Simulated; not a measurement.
# Hg4F8Rb4, PBE: a self-consistent calculation at fixed positions

Program: an electronic-structure code (development build), plane waves with its own PAW datasets. The cell is a known structure type with other elements put in, at an estimated volume. It was generated, and needn't be a real material.

## Input

Lengths are in Å, energies in eV and positions fractional. Keys for the starting density, mixing and convergence are left out.

```yaml
crystal:
  lattice:
    - [6.254352, 0.0, 0.0]
    - [3.127176, -5.986155, 0.0]
    - [0.721707, 0.0, -8.401172]
  atoms:
    - { symbol: Hg, position: [0.406, 0.618, 0.649] }
    - { symbol: Hg, position: [0.976, 0.618, 0.851] }
    - { symbol: Hg, position: [0.594, 0.382, 0.351] }
    - { symbol: Hg, position: [0.024, 0.382, 0.149] }
    - { symbol: F, position: [0.682, 0.636, 0.75] }
    - { symbol: F, position: [0.318, 0.364, 0.25] }
    - { symbol: Rb, position: [0.6754, 0.179, 0.9287] }
    - { symbol: Rb, position: [0.1456, 0.179, 0.5713] }
    - { symbol: Rb, position: [0.3246, 0.821, 0.0713] }
    - { symbol: Rb, position: [0.8544, 0.821, 0.4287] }
    - { symbol: F, position: [0.116, 0.768, 0.75] }
    - { symbol: F, position: [0.884, 0.232, 0.25] }
    - { symbol: F, position: [0.581, 0.276, 0.584] }
    - { symbol: F, position: [0.143, 0.276, 0.916] }
    - { symbol: F, position: [0.419, 0.724, 0.416] }
    - { symbol: F, position: [0.857, 0.724, 0.084] }
kpoints:
  mp_grid: { grid: [3, 3, 2], shift: [0.0, 0.0, 0.0] }
magnetization:
  spin_polarized: false
scf:
  occupations: { method: fermi_dirac, width: 0.015 }
  lower_state_search: "off"
hamiltonian:
  pseudopotentials: { kind: paw }
  xc: pbe
basis:
  ecutwfc: 420
```

## Result

- Free energy: -74777.7395 eV per cell, -4673.6087 eV per atom (its zero depends on the PAW datasets)
- Energy extrapolated to zero smearing: -74777.7395 eV per cell
- Valence electrons: 172
- k-points at the start of the run: 8
- Spin: not polarised

Electrons near each atom are the smooth valence density's integral over a sphere (radii in Å: Hg 1.40, F 0.96, Rb 1.40). The spheres may overlap, only waves up to 11 Å⁻¹ are summed, and the values aren't ionic charges.

| Atom | Electrons |
|---|---|
| Hg 1 | 19.45 |
| Hg 2 | 19.45 |
| Hg 3 | 19.45 |
| Hg 4 | 19.45 |
| F 5 | 6.77 |
| F 6 | 6.77 |
| Rb 7 | 7.46 |
| Rb 8 | 7.46 |
| Rb 9 | 7.46 |
| Rb 10 | 7.46 |
| F 11 | 7.10 |
| F 12 | 7.10 |
| F 13 | 6.76 |
| F 14 | 6.76 |
| F 15 | 6.76 |
| F 16 | 6.76 |

Long-wave Fourier components of the smooth valence density, as its integral over the cell times exp(-iG·r), in electrons:

| h k l | d, Å | Re | Im |
|---|---|---|---|
| 0 1 0 | 5.986 | -51.2 | 0.00 |
| 1 0 0 | 5.527 | 8.52 | 0.00 |
| 1 1 0 | 5.527 | 8.52 | 0.00 |
| 0 1 1 | 4.875 | -35.4 | 0.00 |
| 0 1 -1 | 4.875 | 35.4 | 0.00 |
| 1 0 1 | 4.788 | 48.8 | 0.00 |
| 1 1 1 | 4.788 | -48.8 | 0.00 |
| 1 0 -1 | 4.465 | 30.4 | 0.00 |
| 1 1 -1 | 4.465 | -30.4 | 0.00 |
| 0 0 2 | 4.201 | -16.5 | 0.00 |
| 1 0 2 | 3.474 | -24.2 | 0.00 |
| 1 1 2 | 3.474 | -24.2 | 0.00 |
| 0 1 2 | 3.438 | 21.9 | 0.00 |
| 0 1 -2 | 3.438 | 21.9 | 0.00 |

This state isn't known to be the ground state.
